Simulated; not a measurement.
# TiCr4S8, r2SCAN: a self-consistent calculation at fixed positions

Program: an electronic-structure code (development build), plane waves with its own PAW datasets. The cell is a known structure type with other elements put in, at an estimated volume. It was generated, and needn't be a real material.

## Input

Lengths are in Å, energies in eV and positions fractional. Keys for the starting density, mixing and convergence are left out.

```yaml
crystal:
  lattice:
    - [0.0, 4.91011988, 4.91011988]
    - [4.91011988, 0.0, 4.91011988]
    - [4.91011988, 4.91011988, 0.0]
  atoms:
    - { symbol: Ti, position: [0.0, 0.0, 0.0] }
    - { symbol: Cr, position: [0.60535, 0.60535, 0.60535] }
    - { symbol: Cr, position: [0.18395, 0.60535, 0.60535] }
    - { symbol: Cr, position: [0.60535, 0.60535, 0.18395] }
    - { symbol: Cr, position: [0.60535, 0.18395, 0.60535] }
    - { symbol: S, position: [0.36717, 0.36717, 0.36717] }
    - { symbol: S, position: [0.89849, 0.36717, 0.36717] }
    - { symbol: S, position: [0.36717, 0.36717, 0.89849] }
    - { symbol: S, position: [0.36717, 0.89849, 0.36717] }
    - { symbol: S, position: [0.86705, 0.86705, 0.86705] }
    - { symbol: S, position: [0.39885, 0.86705, 0.86705] }
    - { symbol: S, position: [0.86705, 0.86705, 0.39885] }
    - { symbol: S, position: [0.86705, 0.39885, 0.86705] }
kpoints:
  mp_grid: { grid: [3, 3, 3], shift: [0.0, 0.0, 0.0] }
magnetization:
  spin_polarized: false
scf:
  occupations: { method: fermi_dirac }
  lower_state_search: "off"
hamiltonian:
  pseudopotentials: { kind: paw }
  xc: r2scan
basis:
  ecutwfc: 500
```

## Result

- Free energy: -23290.0114 eV per cell, -1791.5393 eV per atom (its zero depends on the PAW datasets)
- Energy extrapolated to zero smearing: -23289.9733 eV per cell
- Valence electrons: 116
- k-points at the start of the run: 4
- Spin: not polarised

Electrons near each atom are the smooth valence density's integral over a sphere (radii in Å: Ti 1.40, Cr 1.40, S 1.32). The spheres may overlap, only waves up to 11 Å⁻¹ are summed, and the values aren't ionic charges.

| Atom | Electrons |
|---|---|
| Ti 1 | 11.23 |
| Cr 2 | 13.34 |
| Cr 3 | 13.34 |
| Cr 4 | 13.34 |
| Cr 5 | 13.34 |
| S 6 | 5.33 |
| S 7 | 5.33 |
| S 8 | 5.33 |
| S 9 | 5.33 |
| S 10 | 5.42 |
| S 11 | 5.42 |
| S 12 | 5.42 |
| S 13 | 5.42 |

Long-wave Fourier components of the smooth valence density, as its integral over the cell times exp(-iG·r), in electrons:

| h k l | d, Å | Re | Im |
|---|---|---|---|
| 0 0 1 | 5.670 | -14.1 | 11.3 |
| 0 1 0 | 5.670 | -14.1 | 11.3 |
| 1 0 0 | 5.670 | -14.1 | 11.3 |
| 1 1 1 | 5.670 | -14.1 | -11.3 |
| 0 1 1 | 4.910 | 17.7 | 0.00 |
| 1 0 1 | 4.910 | 17.7 | 0.00 |
| 1 1 0 | 4.910 | 17.7 | 0.00 |
| 0 1 -1 | 3.472 | 10.6 | 0.00 |
| 1 0 -1 | 3.472 | 10.6 | 0.00 |
| 1 1 2 | 3.472 | 10.6 | 0.00 |
| 1 -1 0 | 3.472 | 10.6 | 0.00 |
| 1 2 1 | 3.472 | 10.6 | 0.00 |
| 2 1 1 | 3.472 | 10.6 | 0.00 |
| 0 1 2 | 2.961 | 16.3 | 12.8 |

This state isn't known to be the ground state.
